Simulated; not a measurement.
# Au2EuSi2, a composed functional: a self-consistent calculation at fixed positions

Program: an electronic-structure code (development build), plane waves with its own PAW datasets. The cell is strained, with displaced atoms. It was generated, and needn't be a real material.

## Input

Lengths are in Å, energies in eV and positions fractional. Keys for the starting density, mixing and convergence are left out.

```yaml
crystal:
  lattice:
    - [0.01505, 4.378653, 0.004275]
    - [4.357109, 0.01505, -0.088181]
    - [2.288505, 2.191886, -5.150642]
  atoms:
    - { symbol: Au, position: [0.730431, 0.270401, 0.477318] }
    - { symbol: Au, position: [0.289735, 0.748141, 0.496836] }
    - { symbol: Eu, position: [0.007547, 0.003293, 0.994021], spin: 7.0 }
    - { symbol: Si, position: [0.430522, 0.437448, 0.227744] }
    - { symbol: Si, position: [0.60864, 0.680492, 0.781323] }
kpoints:
  mp_grid: { grid: [3, 3, 2], shift: [0, 0, 0] }
magnetization:
  spin_polarized: true
scf:
  occupations: { method: fermi_dirac }
hamiltonian:
  pseudopotentials: { kind: paw }
  xc:
    exchange: pbe
    correlation: pbe
    exx: { coeff: 0.474, omega: 0.234 }
basis:
  ecutwfc: 420
```

## Result

The hybrid ran on the mesh above. Its free energy and density were then corrected to a 5×5×4 mesh, by adding the change that a PBE run showed between the two meshes.

- Free energy: -36356.0561 eV per cell, -7271.2112 eV per atom (its zero depends on the PAW datasets)
- Valence electrons: 63
- k-points at the start of the run: 10
- Spin: collinear
- Total spin moment of the cell: about 7.2 μB

Electrons near each atom are the smooth valence density's integral over a sphere (radii in Å: Au 1.40, Eu 1.40, Si 1.40). The spheres may overlap, only waves up to 11 Å⁻¹ are summed, and the values aren't ionic charges. The spin moments are the program's own, from other spheres that don't overlap.

| Atom | Electrons | Spin moment, μB |
|---|---|---|
| Au 1 | 18.14 | 0.00 |
| Au 2 | 18.05 | 0.00 |
| Eu 3 | 14.92 | 6.93 |
| Si 4 | 3.76 | 0.00 |
| Si 5 | 3.52 | 0.00 |

Long-wave Fourier components of the smooth valence density, as its integral over the cell times exp(-iG·r), in electrons:

| h k l | d, Å | Re | Im |
|---|---|---|---|
| 0 0 1 | 5.106 | -17.2 | -2.09 |
| 0 1 1 | 4.065 | 9.46 | 1.48 |
| 1 0 0 | 4.027 | 3.45 | 0.19 |
| 1 0 1 | 4.021 | 16.6 | 0.42 |
| 0 1 0 | 3.948 | 7.39 | 0.92 |
| 1 1 1 | 3.098 | -11.7 | -0.59 |
| 1 -1 0 | 3.077 | -11.1 | 0.42 |
| 0 1 2 | 2.736 | 10.7 | 0.35 |
| 1 0 -1 | 2.690 | 11.9 | -1.18 |
| 1 0 2 | 2.684 | 3.23 | -0.57 |
| 1 1 2 | 2.681 | 29.4 | 0.85 |
| 1 -1 -1 | 2.671 | 29.8 | -2.20 |
| 0 1 -1 | 2.631 | 11.9 | -1.14 |
| 1 1 0 | 2.617 | 29.1 | -3.19 |

This state isn't known to be the ground state.
